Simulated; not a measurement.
# Sm2S4NaRb, PBE: a self-consistent calculation at fixed positions

Program: an electronic-structure code (development build), plane waves with its own PAW datasets. The cell is a crystal's, with a point defect. It was generated, and needn't be a real material.

## Input

Lengths are in Å, energies in eV and positions fractional. Keys for the starting density, mixing and convergence are left out.

```yaml
crystal:
  lattice:
    - [5.959615, 3.465159, 0.085339]
    - [-1.974909, 3.445016, -0.033253]
    - [0.103341, -2.307697, 7.106572]
  atoms:
    - { symbol: Sm, position: [0.268982, 0.735094, 0.509557] }
    - { symbol: Sm, position: [0.74664, 0.278876, 0.493882] }
    - { symbol: S, position: [0.12065, 0.324849, 0.682523] }
    - { symbol: S, position: [0.632909, 0.845263, 0.704761] }
    - { symbol: S, position: [0.37506, 0.16157, 0.302381] }
    - { symbol: S, position: [0.871296, 0.629898, 0.304632] }
    - { symbol: Na, position: [0.007692, 0.000744, 0.006824] }
    - { symbol: Rb, position: [0.494884, 0.531545, 0.001253] }
kpoints:
  mp_grid: { grid: [3, 5, 3], shift: [0.5, 0.0, 0.0] }
magnetization:
  spin_polarized: false
scf:
  occupations: { method: fermi_dirac, width: 0.0289 }
  lower_state_search: "off"
hamiltonian:
  pseudopotentials: { kind: paw }
  xc: pbe
total_charge: 2
basis:
  ecutwfc: 420
```

## Result

- Free energy: -24869.1916 eV per cell, -3108.6490 eV per atom (its zero depends on the PAW datasets)
- Energy extrapolated to zero smearing: -24869.1282 eV per cell
- Valence electrons: 72
- k-points at the start of the run: 23
- Spin: not polarised

Electrons near each atom are the smooth valence density's integral over a sphere (radii in Å: Sm 1.40, S 1.32, Na 1.40, Rb 1.40). The spheres may overlap, only waves up to 11 Å⁻¹ are summed, and the values aren't ionic charges.

| Atom | Electrons |
|---|---|
| Sm 1 | 13.69 |
| Sm 2 | 13.72 |
| S 3 | 5.27 |
| S 4 | 5.29 |
| S 5 | 5.31 |
| S 6 | 5.26 |
| Na 7 | 8.11 |
| Rb 8 | 7.48 |

Long-wave Fourier components of the smooth valence density, as its integral over the cell times exp(-iG·r), in electrons:

| h k l | d, Å | Re | Im |
|---|---|---|---|
| 0 0 1 | 7.102 | -19.0 | -0.20 |
| 1 0 0 | 6.831 | -1.03 | -0.16 |
| 1 0 -1 | 5.294 | 1.45 | -0.22 |
| 1 0 1 | 4.621 | 3.33 | -0.59 |
| 0 1 -1 | 3.841 | 6.55 | 0.76 |
| 0 1 0 | 3.807 | -1.19 | 0.44 |
| 0 0 2 | 3.551 | 21.6 | -1.26 |
| 2 0 0 | 3.415 | -7.42 | 1.54 |
| 1 1 -1 | 3.407 | -5.02 | 0.92 |
| 1 -1 0 | 3.373 | -4.33 | 0.76 |
| 1 0 -2 | 3.341 | 3.49 | 0.04 |
| 1 -1 1 | 3.292 | 17.4 | 0.79 |
| 1 1 0 | 3.280 | 18.1 | -3.62 |
| 2 0 -1 | 3.255 | 18.6 | -1.56 |

This state isn't known to be the ground state.
